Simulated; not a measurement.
# K4O6Ru2, r2SCAN: a self-consistent calculation at fixed positions

Program: an electronic-structure code (development build), plane waves with its own PAW datasets. The cell is a known structure type with other elements put in, at an estimated volume. It was generated, and needn't be a real material.

## Input

Lengths are in Å, energies in eV and positions fractional. Keys for the starting density, mixing and convergence are left out.

```yaml
crystal:
  lattice:
    - [3.015081, 5.22227, 0.0]
    - [-3.015081, 5.22227, 0.0]
    - [0.0, 0.0, 6.788854]
  atoms:
    - { symbol: K, position: [0.0, 0.0, 0.0] }
    - { symbol: O, position: [0.269, 0.1126, 0.2595] }
    - { symbol: O, position: [0.6184, 0.269, 0.2595] }
    - { symbol: O, position: [0.1126, 0.6184, 0.2595] }
    - { symbol: O, position: [0.731, 0.8874, 0.7405] }
    - { symbol: O, position: [0.3816, 0.731, 0.7405] }
    - { symbol: O, position: [0.8874, 0.3816, 0.7405] }
    - { symbol: K, position: [0.3333, 0.3334, 0.6246] }
    - { symbol: K, position: [0.6667, 0.6666, 0.3754] }
    - { symbol: Ru, position: [0.3333, 0.3334, 0.14428] }
    - { symbol: Ru, position: [0.6667, 0.6666, 0.85572] }
    - { symbol: K, position: [0.0, 0.0, 0.5] }
kpoints:
  mp_grid: { grid: [4, 4, 3], shift: [0.0, 0.0, 0.0] }
magnetization:
  spin_polarized: false
scf:
  occupations: { method: fermi_dirac }
  lower_state_search: "off"
hamiltonian:
  pseudopotentials: { kind: paw }
  xc: r2scan
total_charge: -1
basis:
  ecutwfc: 500
```

## Result

- Free energy: -21352.6001 eV per cell, -1779.3833 eV per atom (its zero depends on the PAW datasets)
- Energy extrapolated to zero smearing: -21352.3724 eV per cell
- Valence electrons: 105
- k-points at the start of the run: 26
- Spin: not polarised

Electrons near each atom are the smooth valence density's integral over a sphere (radii in Å: K 1.40, O 0.95, Ru 1.40). The spheres may overlap, only waves up to 11 Å⁻¹ are summed, and the values aren't ionic charges.

| Atom | Electrons |
|---|---|
| K 1 | 7.93 |
| O 2 | 5.77 |
| O 3 | 5.77 |
| O 4 | 5.77 |
| O 5 | 5.77 |
| O 6 | 5.77 |
| O 7 | 5.77 |
| K 8 | 7.90 |
| K 9 | 7.90 |
| Ru 10 | 16.54 |
| Ru 11 | 16.54 |
| K 12 | 7.94 |

Long-wave Fourier components of the smooth valence density, as its integral over the cell times exp(-iG·r), in electrons:

| h k l | d, Å | Re | Im |
|---|---|---|---|
| 0 0 1 | 6.789 | 4.55 | 0.00 |
| 0 1 0 | 5.222 | -7.09 | 0.00 |
| 1 0 0 | 5.222 | -7.07 | 0.00 |
| 1 1 0 | 5.222 | -7.07 | 0.00 |
| 0 1 1 | 4.139 | -21.2 | 0.00 |
| 0 1 -1 | 4.139 | 15.7 | 0.00 |
| 1 0 1 | 4.139 | -21.2 | 0.00 |
| 1 0 -1 | 4.139 | 15.7 | 0.00 |
| 1 1 1 | 4.139 | 15.7 | 0.00 |
| 1 1 -1 | 4.139 | -21.2 | 0.00 |
| 0 0 2 | 3.394 | -22.6 | 0.00 |
| 1 -1 0 | 3.015 | 30.3 | 0.00 |
| 1 2 0 | 3.015 | 30.3 | 0.00 |
| 2 1 0 | 3.015 | 30.3 | 0.00 |

This state isn't known to be the ground state.
